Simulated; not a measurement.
# Hg3Sr3O6, r2SCAN: a self-consistent calculation at fixed positions

Program: an electronic-structure code (development build), plane waves with its own PAW datasets. The cell is a slab in vacuum. It was generated, and needn't be a real material.

## Input

Lengths are in Å, energies in eV and positions fractional. Keys for the starting density, mixing and convergence are left out.

```yaml
crystal:
  lattice:
    - [18.609747, 0.0, 0.0]
    - [-0.033709, -3.699695, 0.0]
    - [0.0, 0.0, 19.28405582]
  atoms:
    - { symbol: Hg, position: [0.666056, 0.92354, 0.45152276] }
    - { symbol: Hg, position: [0.328796, 0.944252, 0.55158522] }
    - { symbol: Hg, position: [0.00078, 0.447266, 0.4864018] }
    - { symbol: Sr, position: [0.171695, 0.937691, 0.45634295] }
    - { symbol: Sr, position: [0.83556, 0.96894, 0.55644653] }
    - { symbol: Sr, position: [0.490896, 0.391322, 0.49288712] }
    - { symbol: O, position: [0.097445, 0.398073, 0.50305613] }
    - { symbol: O, position: [0.756852, 0.943836, 0.45079806] }
    - { symbol: O, position: [0.441828, 0.969469, 0.55922136] }
    - { symbol: O, position: [0.912814, 0.450193, 0.4942495] }
    - { symbol: O, position: [0.234424, 0.906219, 0.55577428] }
    - { symbol: O, position: [0.559035, 0.903717, 0.44077865] }
kpoints:
  mp_grid: { grid: [1, 5, 1], shift: [0.0, 0.0, 0.0] }
magnetization:
  spin_polarized: false
scf:
  occupations: { method: fermi_dirac }
  lower_state_search: "off"
hamiltonian:
  pseudopotentials: { kind: paw }
  xc: r2scan
efield:
  axis: 3
  dipole_correction: true
basis:
  ecutwfc: 500
```

## Result

- Free energy: -55553.0599 eV per cell, -4629.4217 eV per atom (its zero depends on the PAW datasets)
- Energy extrapolated to zero smearing: -55553.0031 eV per cell
- Valence electrons: 126
- k-points at the start of the run: 3
- Spin: not polarised

Electrons near each atom are the smooth valence density's integral over a sphere (radii in Å: Hg 1.40, Sr 1.40, O 0.95). The spheres may overlap, only waves up to 11 Å⁻¹ are summed, and the values aren't ionic charges.

| Atom | Electrons |
|---|---|
| Hg 1 | 19.41 |
| Hg 2 | 19.11 |
| Hg 3 | 19.87 |
| Sr 4 | 8.15 |
| Sr 5 | 7.98 |
| Sr 6 | 8.15 |
| O 7 | 5.74 |
| O 8 | 5.84 |
| O 9 | 5.61 |
| O 10 | 5.98 |
| O 11 | 5.78 |
| O 12 | 5.64 |

Long-wave Fourier components of the smooth valence density, as its integral over the cell times exp(-iG·r), in electrons:

| h k l | d, Å | Re | Im |
|---|---|---|---|
| 0 0 1 | 19.284 | -120 | -0.83 |
| 1 0 0 | 18.609 | -0.18 | -1.40 |
| 1 0 1 | 13.391 | 10.6 | 0.63 |
| 1 0 -1 | 13.391 | -12.6 | 2.20 |
| 0 0 2 | 9.642 | 103 | 2.05 |
| 2 0 0 | 9.305 | 0.98 | -0.52 |
| 1 0 2 | 8.561 | -17.1 | 0.26 |
| 1 0 -2 | 8.561 | 25.7 | -3.02 |
| 2 0 1 | 8.380 | -18.5 | -2.12 |
| 2 0 -1 | 8.380 | 14.0 | 3.62 |
| 2 0 2 | 6.695 | 35.3 | 3.94 |
| 2 0 -2 | 6.695 | -23.8 | -6.55 |
| 0 0 3 | 6.428 | -78.6 | -3.79 |
| 3 0 0 | 6.203 | 19.4 | 1.11 |

This state isn't known to be the ground state.
